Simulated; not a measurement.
# Er2Cl2O4H4, r2SCAN: a self-consistent calculation at fixed positions

Program: an electronic-structure code (development build), plane waves with its own PAW datasets. The cell is a slab in vacuum. It was generated, and needn't be a real material.

## Input

Lengths are in Å, energies in eV and positions fractional. Keys for the starting density, mixing and convergence are left out.

```yaml
crystal:
  lattice:
    - [6.892201, 0.0, 0.0]
    - [-1.541277, 5.810721, 0.0]
    - [0.0, 0.0, 18.86208177]
  atoms:
    - { symbol: Er, position: [0.118751, 0.302036, 0.54936045] }
    - { symbol: Er, position: [0.891956, 0.716483, 0.45434827] }
    - { symbol: Cl, position: [0.430544, 0.233834, 0.45585191] }
    - { symbol: Cl, position: [0.566673, 0.763488, 0.54914408] }
    - { symbol: O, position: [0.912864, 0.10299, 0.45166437] }
    - { symbol: O, position: [0.102325, 0.896924, 0.54761232] }
    - { symbol: H, position: [0.787188, 0.122895, 0.45294383] }
    - { symbol: H, position: [0.251627, 0.88056, 0.54870354] }
    - { symbol: O, position: [0.156604, 0.543542, 0.45930599] }
    - { symbol: O, position: [0.860212, 0.45851, 0.54673045] }
    - { symbol: H, position: [0.295918, 0.656154, 0.45063955] }
    - { symbol: H, position: [0.706506, 0.344053, 0.54853482] }
kpoints:
  mp_grid: { grid: [3, 3, 1], shift: [0.5, 0.0, 0.0] }
magnetization:
  spin_polarized: false
scf:
  occupations: { method: fermi_dirac, width: 0.0821 }
  lower_state_search: standard
hamiltonian:
  pseudopotentials: { kind: paw }
  xc: r2scan
efield:
  axis: 3
  dipole_correction: true
basis:
  ecutwfc: 500
```

## Result

- Free energy: -28706.9647 eV per cell, -2392.2471 eV per atom (its zero depends on the PAW datasets)
- Energy extrapolated to zero smearing: -28706.6360 eV per cell
- Valence electrons: 86
- k-points at the start of the run: 5
- Spin: not polarised

Electrons near each atom are the smooth valence density's integral over a sphere (radii in Å: Er 1.40, Cl 1.28, O 0.95, H 0.66). The spheres may overlap, only waves up to 11 Å⁻¹ are summed, and the values aren't ionic charges.

| Atom | Electrons |
|---|---|
| Er 1 | 19.84 |
| Er 2 | 19.82 |
| Cl 3 | 6.17 |
| Cl 4 | 6.17 |
| O 5 | 5.90 |
| O 6 | 5.74 |
| H 7 | 1.24 |
| H 8 | 0.84 |
| O 9 | 5.80 |
| O 10 | 5.74 |
| H 11 | 0.88 |
| H 12 | 0.75 |

Long-wave Fourier components of the smooth valence density, as the integral over the cell of the density times exp(-iG·r), in electrons:

| h k l | d, Å | Re | Im |
|---|---|---|---|
| 0 0 1 | 18.862 | -81.3 | 0.89 |
| 0 0 2 | 9.431 | 68.2 | -1.50 |
| 1 0 0 | 6.662 | 34.4 | -1.93 |
| 0 0 3 | 6.287 | -49.1 | 1.62 |
| 1 0 1 | 6.282 | -27.6 | 1.81 |
| 1 0 -1 | 6.282 | -37.8 | 1.83 |
| 0 1 0 | 5.811 | -10.4 | 0.63 |
| 0 1 1 | 5.553 | 15.6 | -1.64 |
| 0 1 -1 | 5.553 | 4.31 | 0.27 |
| 1 0 2 | 5.441 | 18.3 | -1.46 |
| 1 0 -2 | 5.441 | 37.4 | -1.57 |
| 1 -1 0 | 5.070 | 12.3 | 0.74 |
| 0 1 2 | 4.947 | -19.4 | 2.56 |
| 0 1 -2 | 4.947 | 2.13 | -0.89 |

This state isn't known to be the ground state. Spin polarisation was switched off, and a magnetic state may lie much lower.
